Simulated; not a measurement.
# Br6Be2, HSE06: a self-consistent calculation at fixed positions

Program: an electronic-structure code (development build), plane waves with its own PAW datasets. The cell is a known structure type with other elements put in, then strained and with its atoms displaced. It was generated, and needn't be a real material.

## Input

Lengths are in Å, energies in eV and positions fractional. Keys for the starting density, mixing and convergence are left out.

```yaml
crystal:
  lattice:
    - [7.328532, 0.166094, 0.244841]
    - [-3.520424, 6.113743, -0.099159]
    - [0.139767, 0.015333, 4.123037]
  atoms:
    - { symbol: Br, position: [0.37708, 0.293436, 0.258743] }
    - { symbol: Br, position: [0.08258, 0.398155, 0.768498] }
    - { symbol: Br, position: [0.692956, 0.0915, 0.246672] }
    - { symbol: Br, position: [0.610492, 0.689531, 0.745] }
    - { symbol: Br, position: [0.900366, 0.614272, 0.255398] }
    - { symbol: Br, position: [0.295815, 0.909253, 0.721461] }
    - { symbol: Be, position: [0.34432, 0.675171, 0.269921] }
    - { symbol: Be, position: [0.660956, 0.321909, 0.737536] }
kpoints:
  mp_grid: { grid: [2, 2, 3], shift: [0, 0, 0] }
magnetization:
  spin_polarized: false
scf:
  occupations: { method: fermi_dirac }
hamiltonian:
  pseudopotentials: { kind: paw }
  xc: hse06
basis:
  ecutwfc: 420
```

## Result

The hybrid ran on the mesh above. Its free energy and density were then corrected to a 3×3×5 mesh, by adding the change that a PBE run showed between the two meshes.

- Free energy: -16893.5932 eV per cell, -2111.6991 eV per atom (its zero depends on the PAW datasets)
- Valence electrons: 46
- k-points at the start of the run: 8
- Spin: not polarised

Electrons near each atom are the smooth valence density's integral over a sphere (radii in Å: Br 1.40, Be 1.31). The spheres may overlap, only waves up to 11 Å⁻¹ are summed, and the values aren't ionic charges.

| Atom | Electrons |
|---|---|
| Br 1 | 5.98 |
| Br 2 | 5.95 |
| Br 3 | 6.03 |
| Br 4 | 5.98 |
| Br 5 | 5.95 |
| Br 6 | 6.01 |
| Be 7 | 1.00 |
| Be 8 | 0.99 |

Long-wave Fourier components of the smooth valence density, as its integral over the cell times exp(-iG·r), in electrons:

| h k l | d, Å | Re | Im |
|---|---|---|---|
| 1 0 0 | 6.425 | -3.94 | 0.08 |
| 0 1 0 | 6.192 | -3.96 | 0.10 |
| 1 -1 0 | 6.173 | -3.74 | -0.77 |
| 0 0 1 | 4.116 | -0.90 | -0.12 |
| 1 1 0 | 3.667 | -7.51 | -0.32 |
| 2 -1 0 | 3.655 | -7.02 | -0.18 |
| 1 0 1 | 3.567 | 5.94 | 0.82 |
| 1 -2 0 | 3.526 | -7.47 | -0.72 |
| 1 -1 1 | 3.513 | -4.89 | 0.58 |
| 0 1 1 | 3.436 | -5.83 | -1.21 |
| 0 1 -1 | 3.420 | 4.75 | -0.10 |
| 1 0 -1 | 3.373 | -4.21 | 0.23 |
| 1 -1 -1 | 3.342 | 4.98 | 1.29 |
| 2 0 0 | 3.212 | -2.01 | -0.02 |

This state isn't known to be the ground state.
